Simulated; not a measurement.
# CO, PBE: a self-consistent calculation at fixed positions

Program: an electronic-structure code (development build), plane waves with its own PAW datasets. The system is an isolated atom, molecule or cluster in a periodic box.

## Input

Lengths are in Å, energies in eV and positions fractional. Keys for the starting density, mixing and convergence are left out.

```yaml
crystal:
  lattice:
    - [8.582277, 0.0, 0.0]
    - [0.0, 8.312695, 0.0]
    - [0.0, 0.0, 9.437766]
  atoms:
    - { symbol: C, position: [0.116493, 0.805197, 0.89066] }
    - { symbol: O, position: [0.136491, 0.929178, 0.996148] }
kpoints:
  mp_grid: { grid: [1, 1, 1], shift: [0.0, 0.0, 0.0] }
magnetization:
  spin_polarized: false
scf:
  occupations: { method: fermi_dirac }
  lower_state_search: "off"
hamiltonian:
  pseudopotentials: { kind: paw }
  xc: pbe
basis:
  ecutwfc: 420
```

## Result

- Free energy: -813.8244 eV per cell, -406.9122 eV per atom (its zero depends on the PAW datasets)
- Energy extrapolated to zero smearing: -813.8244 eV per cell
- Valence electrons: 10
- k-points at the start of the run: 1
- Spin: not polarised

Electrons near each atom are the smooth valence density's integral over a sphere (radii in Å: C 1.06, O 0.95). The spheres may overlap, only waves up to 11 Å⁻¹ are summed, and the values aren't ionic charges.

| Atom | Electrons |
|---|---|
| C 1 | 3.40 |
| O 2 | 5.48 |

Long-wave Fourier components of the smooth valence density, as its integral over the cell times exp(-iG·r), in electrons:

| h k l | d, Å | Re | Im |
|---|---|---|---|
| 0 0 1 | 9.438 | 8.67 | 2.44 |
| 1 0 0 | 8.582 | 6.49 | -6.81 |
| 0 1 0 | 8.313 | 6.45 | 5.83 |
| 1 0 1 | 6.349 | 7.11 | -4.30 |
| 1 0 -1 | 6.349 | 4.07 | -7.65 |
| 0 1 1 | 6.238 | 3.90 | 5.59 |
| 0 1 -1 | 6.238 | 7.99 | 4.00 |
| 1 1 0 | 5.971 | 7.96 | -0.67 |
| 1 -1 0 | 5.971 | 0.23 | -8.40 |
| 1 1 1 | 5.046 | 6.07 | 0.75 |
| 1 1 -1 | 5.046 | 7.90 | -2.86 |
| 1 -1 1 | 5.046 | 2.47 | -8.09 |
| 1 -1 -1 | 5.046 | -1.38 | -6.62 |
| 0 0 2 | 4.719 | 5.80 | 3.14 |

This state isn't known to be the ground state.
